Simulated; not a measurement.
# Sn2Cl6Mn2, RPBE: a self-consistent calculation at fixed positions

Program: an electronic-structure code (development build), plane waves with its own PAW datasets. The cell is a slab in vacuum. It was generated, and needn't be a real material.

## Input

Lengths are in Å, energies in eV and positions fractional. Keys for the starting density, mixing and convergence are left out.

```yaml
crystal:
  lattice:
    - [5.379832, 0.0, 0.0]
    - [-0.008571, -5.410908, 0.0]
    - [0.0, 0.0, 20.171297]
  atoms:
    - { symbol: Sn, position: [0.502538, 0.511033, 0.1989] }
    - { symbol: Sn, position: [0.496071, 0.503085, 0.47007] }
    - { symbol: Cl, position: [0.504746, 0.510585, 0.068099] }
    - { symbol: Cl, position: [0.501863, 0.503573, 0.335546] }
    - { symbol: Cl, position: [0.498088, 0.998952, 0.201364] }
    - { symbol: Cl, position: [0.511935, 0.995252, 0.468434] }
    - { symbol: Cl, position: [0.010053, 0.494115, 0.197085] }
    - { symbol: Cl, position: [0.99154, 0.490722, 0.464026] }
    - { symbol: Mn, position: [0.994786, 0.993748, 0.062165] }
    - { symbol: Mn, position: [0.998228, 0.013245, 0.33214] }
kpoints:
  mp_grid: { grid: [4, 4, 1], shift: [0.5, 0.5, 0.0] }
magnetization:
  spin_polarized: false
scf:
  occupations: { method: fermi_dirac }
  lower_state_search: "off"
hamiltonian:
  pseudopotentials: { kind: paw }
  xc: rpbe
basis:
  ecutwfc: 420
```

## Result

- Free energy: -26366.9529 eV per cell, -2636.6953 eV per atom (its zero depends on the PAW datasets)
- Energy extrapolated to zero smearing: -26366.2547 eV per cell
- Valence electrons: 100
- k-points at the start of the run: 8
- Spin: not polarised

Electrons near each atom are the smooth valence density's integral over a sphere (radii in Å: Sn 1.40, Cl 1.28, Mn 1.40). The spheres may overlap, only waves up to 11 Å⁻¹ are summed, and the values aren't ionic charges.

| Atom | Electrons |
|---|---|
| Sn 1 | 12.06 |
| Sn 2 | 12.00 |
| Cl 3 | 6.16 |
| Cl 4 | 6.20 |
| Cl 5 | 6.21 |
| Cl 6 | 6.21 |
| Cl 7 | 6.22 |
| Cl 8 | 6.22 |
| Mn 9 | 13.60 |
| Mn 10 | 13.56 |

Long-wave Fourier components of the smooth valence density, as its integral over the cell times exp(-iG·r), in electrons:

| h k l | d, Å | Re | Im |
|---|---|---|---|
| 0 0 1 | 20.171 | -9.25 | -58.9 |
| 0 0 2 | 10.086 | 7.18 | -2.53 |
| 0 0 3 | 6.724 | -13.6 | -18.2 |
| 0 1 0 | 5.411 | -8.29 | 0.60 |
| 1 0 0 | 5.380 | -8.26 | 1.02 |
| 0 1 1 | 5.226 | 10.5 | 5.43 |
| 0 1 -1 | 5.226 | 10.3 | -2.60 |
| 1 0 1 | 5.198 | 11.0 | 3.71 |
| 1 0 -1 | 5.198 | 10.5 | -3.86 |
| 0 0 4 | 5.043 | 12.1 | 2.98 |
| 0 1 2 | 4.768 | 1.84 | 4.27 |
| 0 1 -2 | 4.768 | -1.66 | -2.95 |
| 1 0 2 | 4.747 | 0.10 | 4.61 |
| 1 0 -2 | 4.747 | 0.28 | -2.89 |

This state isn't known to be the ground state.
